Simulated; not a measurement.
# ErMg, PBEsol: a self-consistent calculation at fixed positions

Program: an electronic-structure code (development build), plane waves with its own PAW datasets. The cell is strained, with displaced atoms. It was generated, and needn't be a real material.

## Input

Lengths are in Å, energies in eV and positions fractional. Keys for the starting density, mixing and convergence are left out.

```yaml
crystal:
  lattice:
    - [3.751946, -0.032274, 0.015312]
    - [-0.032274, 3.675748, 0.023126]
    - [0.015312, 0.023126, 3.684988]
  atoms:
    - { symbol: Er, position: [0.983352, 0.028071, 0.981441] }
    - { symbol: Mg, position: [0.50622, 0.520781, 0.473893] }
kpoints:
  mp_grid: { grid: [5, 5, 5], shift: [0.5, 0.5, 0.0] }
magnetization:
  spin_polarized: false
scf:
  occupations: { method: fermi_dirac }
  lower_state_search: "off"
hamiltonian:
  pseudopotentials: { kind: paw }
  xc: pbesol
basis:
  ecutwfc: 420
```

## Result

- Free energy: -13884.7323 eV per cell, -6942.3662 eV per atom (its zero depends on the PAW datasets)
- Energy extrapolated to zero smearing: -13884.4551 eV per cell
- Valence electrons: 32
- k-points at the start of the run: 63
- Spin: not polarised

Electrons near each atom are the smooth valence density's integral over a sphere (radii in Å: Er 1.40, Mg 1.40). The spheres may overlap, only waves up to 11 Å⁻¹ are summed, and the values aren't ionic charges.

| Atom | Electrons |
|---|---|
| Er 1 | 20.03 |
| Mg 2 | 9.02 |

Long-wave Fourier components of the smooth valence density, as the integral over the cell of the density times exp(-iG·r), in electrons:

| h k l | d, Å | Re | Im |
|---|---|---|---|
| 1 0 0 | 3.751 | 8.57 | 2.03 |
| 0 0 1 | 3.685 | 8.55 | 0.63 |
| 0 1 0 | 3.675 | 8.36 | -1.85 |
| 1 -1 0 | 2.648 | 19.5 | 4.31 |
| 1 0 1 | 2.640 | 19.6 | 3.75 |
| 0 1 1 | 2.619 | 19.8 | -0.57 |
| 1 0 -1 | 2.618 | 19.7 | -1.50 |
| 1 1 0 | 2.603 | 19.7 | -2.06 |
| 0 1 -1 | 2.586 | 18.9 | -5.70 |
| 1 -1 -1 | 2.154 | 5.12 | 2.27 |
| 1 -1 1 | 2.147 | 4.55 | 2.82 |
| 1 1 1 | 2.141 | 5.19 | 0.53 |
| 1 1 -1 | 2.111 | 5.21 | -0.12 |
| 2 0 0 | 1.876 | 14.8 | 1.55 |

This state isn't known to be the ground state. Spin polarisation was switched off, and a magnetic state may lie much lower.
